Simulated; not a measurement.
# Zr2Cu2Ga5Sn, PBE: a self-consistent calculation at fixed positions

Program: an electronic-structure code (development build), plane waves with its own PAW datasets. The cell is a crystal's, with a point defect. It was generated, and needn't be a real material.

## Input

Lengths are in Å, energies in eV and positions fractional. Keys for the starting density, mixing and convergence are left out.

```yaml
crystal:
  lattice:
    - [0.026725, 8.346451, 0.032355]
    - [4.054211, 0.013362, 0.002009]
    - [2.031299, 2.073263, -5.035049]
  atoms:
    - { symbol: Zr, position: [0.297905, 0.57625, 0.838007] }
    - { symbol: Zr, position: [0.77827, 0.5849, 0.84848] }
    - { symbol: Cu, position: [0.090307, 0.195889, 0.629341] }
    - { symbol: Cu, position: [0.598613, 0.188863, 0.62818] }
    - { symbol: Ga, position: [0.470445, 0.955761, 0.085244] }
    - { symbol: Ga, position: [0.978772, 0.956906, 0.093093] }
    - { symbol: Ga, position: [0.41396, 0.296949, 0.354567] }
    - { symbol: Ga, position: [0.912317, 0.314912, 0.354558] }
    - { symbol: Sn, position: [0.162167, 0.811744, 0.364096] }
    - { symbol: Ga, position: [0.66257, 0.809713, 0.375647] }
kpoints:
  mp_grid: { grid: [3, 5, 4], shift: [0.0, 0.5, 0.5] }
magnetization:
  spin_polarized: false
scf:
  occupations: { method: fermi_dirac }
  lower_state_search: "off"
hamiltonian:
  pseudopotentials: { kind: paw }
  xc: pbe
basis:
  ecutwfc: 420
```

## Result

- Free energy: -46557.3857 eV per cell, -4655.7386 eV per atom (its zero depends on the PAW datasets)
- Energy extrapolated to zero smearing: -46557.3105 eV per cell
- Valence electrons: 141
- k-points at the start of the run: 30
- Spin: not polarised

Electrons near each atom are the smooth valence density's integral over a sphere (radii in Å: Zr 1.40, Cu 1.40, Ga 1.40, Sn 1.40). The spheres may overlap, only waves up to 11 Å⁻¹ are summed, and the values aren't ionic charges.

| Atom | Electrons |
|---|---|
| Zr 1 | 9.91 |
| Zr 2 | 9.86 |
| Cu 3 | 18.98 |
| Cu 4 | 18.90 |
| Ga 5 | 12.51 |
| Ga 6 | 12.49 |
| Ga 7 | 12.32 |
| Ga 8 | 12.34 |
| Sn 9 | 12.71 |
| Ga 10 | 12.27 |

Long-wave Fourier components of the smooth valence density, as its integral over the cell times exp(-iG·r), in electrons:

| h k l | d, Å | Re | Im |
|---|---|---|---|
| 1 0 0 | 7.734 | -0.42 | 0.16 |
| 1 0 1 | 5.217 | -1.71 | -2.39 |
| 0 0 1 | 5.044 | -23.7 | -6.10 |
| 2 0 0 | 3.867 | 18.6 | -16.1 |
| 2 0 1 | 3.845 | 21.8 | 17.3 |
| 0 1 0 | 3.763 | 18.4 | -17.8 |
| 0 1 1 | 3.760 | 17.8 | 15.4 |
| 1 0 -1 | 3.644 | 0.23 | -0.44 |
| 1 1 1 | 3.595 | 1.16 | 0.01 |
| 1 -1 0 | 3.578 | 0.00 | 0.56 |
| 1 1 0 | 3.218 | -1.03 | -1.25 |
| 1 -1 -1 | 3.203 | 3.13 | -1.84 |
| 2 1 1 | 2.917 | 23.0 | -2.13 |
| 2 -1 0 | 2.898 | 22.9 | 5.53 |

This state isn't known to be the ground state.
